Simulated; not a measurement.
# Sr2CuO6Mo, PBE: a self-consistent calculation at fixed positions

Program: an electronic-structure code (development build), plane waves with its own PAW datasets. The cell is a known structure type with other elements put in, then strained and with its atoms displaced. It was generated, and needn't be a real material.

## Input

Lengths are in Å, energies in eV and positions fractional. Keys for the starting density, mixing and convergence are left out.

```yaml
crystal:
  lattice:
    - [0.036739, 5.519712, -0.001326]
    - [5.62652, 0.036739, -0.002715]
    - [2.833734, 2.779253, -4.201727]
  atoms:
    - { symbol: Sr, position: [0.766925, 0.253091, 0.498428] }
    - { symbol: Sr, position: [0.245749, 0.743403, 0.511152] }
    - { symbol: Cu, position: [0.007376, 0.002722, 0.991656] }
    - { symbol: O, position: [0.27681, 0.275424, 0.454814] }
    - { symbol: O, position: [0.733701, 0.724167, 0.560695] }
    - { symbol: Mo, position: [0.518248, 0.5071, 0.994781] }
    - { symbol: O, position: [0.209171, 0.281361, 0.007799] }
    - { symbol: O, position: [0.28104, 0.783154, 0.00277] }
    - { symbol: O, position: [0.786815, 0.722661, 0.995023] }
    - { symbol: O, position: [0.709148, 0.217363, 0.986096] }
kpoints:
  mp_grid: { grid: [4, 4, 4], shift: [0.0, 0.0, 0.0] }
magnetization:
  spin_polarized: false
scf:
  occupations: { method: fermi_dirac }
  lower_state_search: "off"
hamiltonian:
  pseudopotentials: { kind: paw }
  xc: pbe
basis:
  ecutwfc: 420
```

## Result

- Free energy: -22080.3990 eV per cell, -2208.0399 eV per atom (its zero depends on the PAW datasets)
- Energy extrapolated to zero smearing: -22080.3453 eV per cell
- Valence electrons: 89
- k-points at the start of the run: 36
- Spin: not polarised

Electrons near each atom are the smooth valence density's integral over a sphere (radii in Å: Sr 1.40, Cu 1.40, O 0.95, Mo 1.40). The spheres may overlap, only waves up to 11 Å⁻¹ are summed, and the values aren't ionic charges.

| Atom | Electrons |
|---|---|
| Sr 1 | 8.01 |
| Sr 2 | 8.00 |
| Cu 3 | 18.86 |
| O 4 | 5.69 |
| O 5 | 5.74 |
| Mo 6 | 13.58 |
| O 7 | 5.64 |
| O 8 | 5.66 |
| O 9 | 5.70 |
| O 10 | 5.68 |

Long-wave Fourier components of the smooth valence density, as its integral over the cell times exp(-iG·r), in electrons:

| h k l | d, Å | Re | Im |
|---|---|---|---|
| 0 1 1 | 4.676 | 4.67 | 0.95 |
| 0 1 0 | 4.672 | 4.39 | 0.12 |
| 1 0 1 | 4.614 | 3.11 | 0.91 |
| 1 0 0 | 4.612 | 6.03 | 0.28 |
| 0 0 1 | 4.200 | 24.4 | 2.31 |
| 1 1 1 | 3.966 | 22.2 | -0.82 |
| 1 -1 0 | 3.914 | 22.5 | -0.94 |
| 1 1 2 | 2.885 | 20.7 | 1.08 |
| 1 1 0 | 2.882 | 20.8 | -1.81 |
| 1 -1 -1 | 2.864 | 20.6 | -1.89 |
| 1 -1 1 | 2.863 | 21.2 | -0.42 |
| 0 2 1 | 2.813 | 22.6 | -0.58 |
| 2 0 1 | 2.760 | 22.3 | -4.66 |
| 0 1 2 | 2.508 | 11.5 | 0.84 |

This state isn't known to be the ground state.
